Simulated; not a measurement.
# I4Bi4, Hartree-Fock: a self-consistent calculation at fixed positions

Program: an electronic-structure code (development build), plane waves with its own PAW datasets. The cell is strained, with displaced atoms. It was generated, and needn't be a real material. It carries a charge of +2 e.

## Input

Lengths are in Å, energies in eV and positions fractional. Keys for the starting density, mixing and convergence are left out.

```yaml
crystal:
  lattice:
    - [-0.052734, 4.4427, -0.004569]
    - [6.925308, -2.306974, -0.076781]
    - [3.198002, -0.028028, -10.048734]
  atoms:
    - { symbol: I, position: [0.824469, 0.708356, 0.614121] }
    - { symbol: I, position: [0.125769, 0.283375, 0.391936] }
    - { symbol: Bi, position: [0.1972, 0.396066, 0.71844] }
    - { symbol: Bi, position: [0.776767, 0.60327, 0.283513] }
    - { symbol: Bi, position: [0.832805, 0.65658, 0.991628] }
    - { symbol: Bi, position: [0.125525, 0.348657, 0.01176] }
    - { symbol: I, position: [0.529024, 0.078445, 0.788364] }
    - { symbol: I, position: [0.447386, 0.920908, 0.22085] }
kpoints:
  mp_grid: { grid: [3, 2, 1], shift: [0, 0, 0] }
magnetization:
  spin_polarized: false
scf:
  occupations: { method: fermi_dirac }
hamiltonian:
  pseudopotentials: { kind: paw }
  xc: hf
total_charge: 2
basis:
  ecutwfc: 420
```

## Result

The hybrid ran on the mesh above. Its free energy and density were then corrected to a 4×3×2 mesh, by adding the change that a PBE run showed between the two meshes.

- Free energy: -78858.3757 eV per cell, -9857.2970 eV per atom (its zero depends on the PAW datasets)
- Valence electrons: 126
- k-points at the start of the run: 4
- Spin: not polarised

Electrons near each atom are the smooth valence density's integral over a sphere (radii in Å: I 1.40, Bi 1.40). The spheres may overlap, only waves up to 11 Å⁻¹ are summed, and the values aren't ionic charges.

| Atom | Electrons |
|---|---|
| I 1 | 15.01 |
| I 2 | 14.99 |
| Bi 3 | 12.44 |
| Bi 4 | 12.43 |
| Bi 5 | 12.61 |
| Bi 6 | 12.60 |
| I 7 | 15.04 |
| I 8 | 15.03 |

Long-wave Fourier components of the smooth valence density, as the integral over the cell of the density times exp(-iG·r), in electrons:

| h k l | d, Å | Re | Im |
|---|---|---|---|
| 0 0 1 | 10.011 | 4.19 | 0.01 |
| 0 1 0 | 6.549 | -14.9 | 0.06 |
| 0 1 1 | 6.494 | 9.30 | -0.26 |
| 0 0 2 | 5.006 | -18.3 | 1.05 |
| 0 1 -1 | 4.829 | -7.02 | 0.74 |
| 0 1 2 | 4.764 | 4.36 | 1.06 |
| 1 -1 0 | 4.237 | 5.95 | 1.94 |
| 1 0 0 | 4.176 | 7.41 | 2.53 |
| 1 -1 -1 | 4.049 | -13.9 | -2.57 |
| 1 0 1 | 4.003 | -6.24 | -1.12 |
| 1 -1 1 | 3.770 | -11.2 | -0.42 |
| 1 0 -1 | 3.721 | -3.60 | 0.51 |
| 0 1 -2 | 3.484 | -36.2 | -2.59 |
| 0 2 1 | 3.449 | 20.0 | 0.45 |

This state isn't known to be the ground state.
